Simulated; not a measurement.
# Zn4Pd2H8, PBE: a self-consistent calculation at fixed positions

Program: an electronic-structure code (development build), plane waves with its own PAW datasets. The cell is a known structure type with other elements put in, then strained and with its atoms displaced. It was generated, and needn't be a real material.

## Input

Lengths are in Å, energies in eV and positions fractional. Keys for the starting density, mixing and convergence are left out.

```yaml
crystal:
  lattice:
    - [0.036428, 4.144779, 4.230086]
    - [4.145874, 0.012012, 4.254502]
    - [4.124421, 4.147742, 0.033465]
  atoms:
    - { symbol: Zn, position: [0.520216, 0.514483, 0.478111] }
    - { symbol: Zn, position: [0.00028, 0.485832, 0.472599] }
    - { symbol: Zn, position: [0.46313, 0.521081, 0.012146] }
    - { symbol: Zn, position: [0.495299, 0.986396, 0.507599] }
    - { symbol: Pd, position: [0.883683, 0.831366, 0.938499] }
    - { symbol: Pd, position: [0.134563, 0.135714, 0.112307] }
    - { symbol: H, position: [0.295711, 0.241513, 0.256879] }
    - { symbol: H, position: [0.248942, 0.716948, 0.777526] }
    - { symbol: H, position: [0.21963, 0.274353, 0.757268] }
    - { symbol: H, position: [0.742464, 0.232752, 0.777075] }
    - { symbol: H, position: [0.735694, 0.277595, 0.2617] }
    - { symbol: H, position: [0.719807, 0.763981, 0.763868] }
    - { symbol: H, position: [0.233089, 0.767112, 0.231147] }
    - { symbol: H, position: [0.729472, 0.77373, 0.251296] }
kpoints:
  mp_grid: { grid: [4, 4, 4], shift: [0.0, 0.5, 0.0] }
magnetization:
  spin_polarized: false
scf:
  occupations: { method: fermi_dirac }
  lower_state_search: "off"
hamiltonian:
  pseudopotentials: { kind: paw }
  xc: pbe
basis:
  ecutwfc: 420
```

## Result

- Free energy: -27343.8427 eV per cell, -1953.1316 eV per atom (its zero depends on the PAW datasets)
- Energy extrapolated to zero smearing: -27343.8058 eV per cell
- Valence electrons: 92
- k-points at the start of the run: 32
- Spin: not polarised

Electrons near each atom are the smooth valence density's integral over a sphere (radii in Å: Zn 1.40, Pd 1.40, H 0.66). The spheres may overlap, only waves up to 11 Å⁻¹ are summed, and the values aren't ionic charges.

| Atom | Electrons |
|---|---|
| Zn 1 | 11.11 |
| Zn 2 | 11.07 |
| Zn 3 | 11.16 |
| Zn 4 | 11.11 |
| Pd 5 | 17.41 |
| Pd 6 | 17.24 |
| H 7 | 0.65 |
| H 8 | 0.66 |
| H 9 | 0.64 |
| H 10 | 0.59 |
| H 11 | 0.62 |
| H 12 | 0.60 |
| H 13 | 0.64 |
| H 14 | 0.76 |

Long-wave Fourier components of the smooth valence density, as its integral over the cell times exp(-iG·r), in electrons:

| h k l | d, Å | Re | Im |
|---|---|---|---|
| 1 1 1 | 4.835 | 0.52 | 6.54 |
| 0 1 0 | 4.816 | -2.96 | 4.00 |
| 0 0 1 | 4.784 | 5.70 | -7.51 |
| 1 0 0 | 4.779 | 0.82 | -2.53 |
| 1 1 0 | 4.225 | -5.12 | -3.04 |
| 1 0 1 | 4.140 | 6.82 | -4.49 |
| 0 1 1 | 4.117 | 1.88 | 4.46 |
| 1 2 1 | 2.969 | -22.6 | -1.71 |
| 2 1 1 | 2.960 | -22.9 | 0.78 |
| 0 1 -1 | 2.954 | 20.2 | 2.66 |
| 1 0 -1 | 2.928 | 22.3 | -0.66 |
| 1 1 2 | 2.925 | -20.2 | 2.17 |
| 1 -1 0 | 2.914 | 21.6 | 0.51 |
| 2 2 1 | 2.549 | -27.6 | 0.13 |

This state isn't known to be the ground state.
